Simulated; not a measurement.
# I6Rb2Te, r2SCANh: a self-consistent calculation at fixed positions

Program: an electronic-structure code (development build), plane waves with its own PAW datasets. The cell is a known structure type with other elements put in, then strained and with its atoms displaced. It was generated, and needn't be a real material.

## Input

Lengths are in Å, energies in eV and positions fractional. Keys for the starting density, mixing and convergence are left out.

```yaml
crystal:
  lattice:
    - [-0.106836, 5.975997, 5.975134]
    - [5.689321, -0.022054, 5.890353]
    - [5.796671, 5.998566, -0.129404]
  atoms:
    - { symbol: I, position: [0.719195, 0.256274, 0.331474] }
    - { symbol: I, position: [0.238081, 0.740549, 0.242021] }
    - { symbol: I, position: [0.327773, 0.762006, 0.699776] }
    - { symbol: I, position: [0.782484, 0.248291, 0.745173] }
    - { symbol: I, position: [0.271586, 0.276158, 0.789575] }
    - { symbol: I, position: [0.713649, 0.761372, 0.273199] }
    - { symbol: Rb, position: [0.210587, 0.30007, 0.220202] }
    - { symbol: Rb, position: [0.697897, 0.770443, 0.737817] }
    - { symbol: Te, position: [0.00178, 0.019314, 0.007717] }
kpoints:
  mp_grid: { grid: [2, 2, 2], shift: [0, 0, 0] }
magnetization:
  spin_polarized: false
scf:
  occupations: { method: fermi_dirac }
hamiltonian:
  pseudopotentials: { kind: paw }
  xc: r2scanh
basis:
  ecutwfc: 500
```

## Result

The hybrid ran on the mesh above. Its free energy and density were then corrected to a 3×3×3 mesh, by adding the change that an r2SCAN run showed between the two meshes.

- Free energy: -58725.6551 eV per cell, -6525.0728 eV per atom (its zero depends on the PAW datasets)
- Valence electrons: 136
- k-points at the start of the run: 8
- Spin: not polarised

Electrons near each atom are the smooth valence density's integral over a sphere (radii in Å: I 1.40, Rb 1.40, Te 1.40). The spheres may overlap, only waves up to 11 Å⁻¹ are summed, and the values aren't ionic charges.

| Atom | Electrons |
|---|---|
| I 1 | 15.02 |
| I 2 | 15.09 |
| I 3 | 15.04 |
| I 4 | 15.08 |
| I 5 | 15.03 |
| I 6 | 15.03 |
| Rb 7 | 7.43 |
| Rb 8 | 7.45 |
| Te 9 | 13.70 |

Long-wave Fourier components of the smooth valence density, as its integral over the cell times exp(-iG·r), in electrons:

| h k l | d, Å | Re | Im |
|---|---|---|---|
| 0 0 1 | 6.946 | 4.46 | 0.31 |
| 1 0 0 | 6.912 | 2.08 | 0.66 |
| 0 1 0 | 6.777 | 11.0 | -1.25 |
| 1 1 1 | 6.745 | 10.4 | 0.49 |
| 1 0 1 | 5.998 | 28.3 | -17.3 |
| 1 1 0 | 5.994 | 26.8 | -7.11 |
| 0 1 1 | 5.794 | 29.2 | -3.63 |
| 0 1 -1 | 4.256 | -5.73 | -5.82 |
| 1 0 -1 | 4.244 | 4.70 | -5.64 |
| 2 1 1 | 4.224 | -3.20 | -1.10 |
| 1 -1 0 | 4.167 | -3.04 | 15.7 |
| 1 1 2 | 4.167 | -2.51 | -2.01 |
| 1 2 1 | 4.092 | 0.93 | 15.4 |
| 1 1 -1 | 3.648 | -7.06 | 1.70 |

This state isn't known to be the ground state.
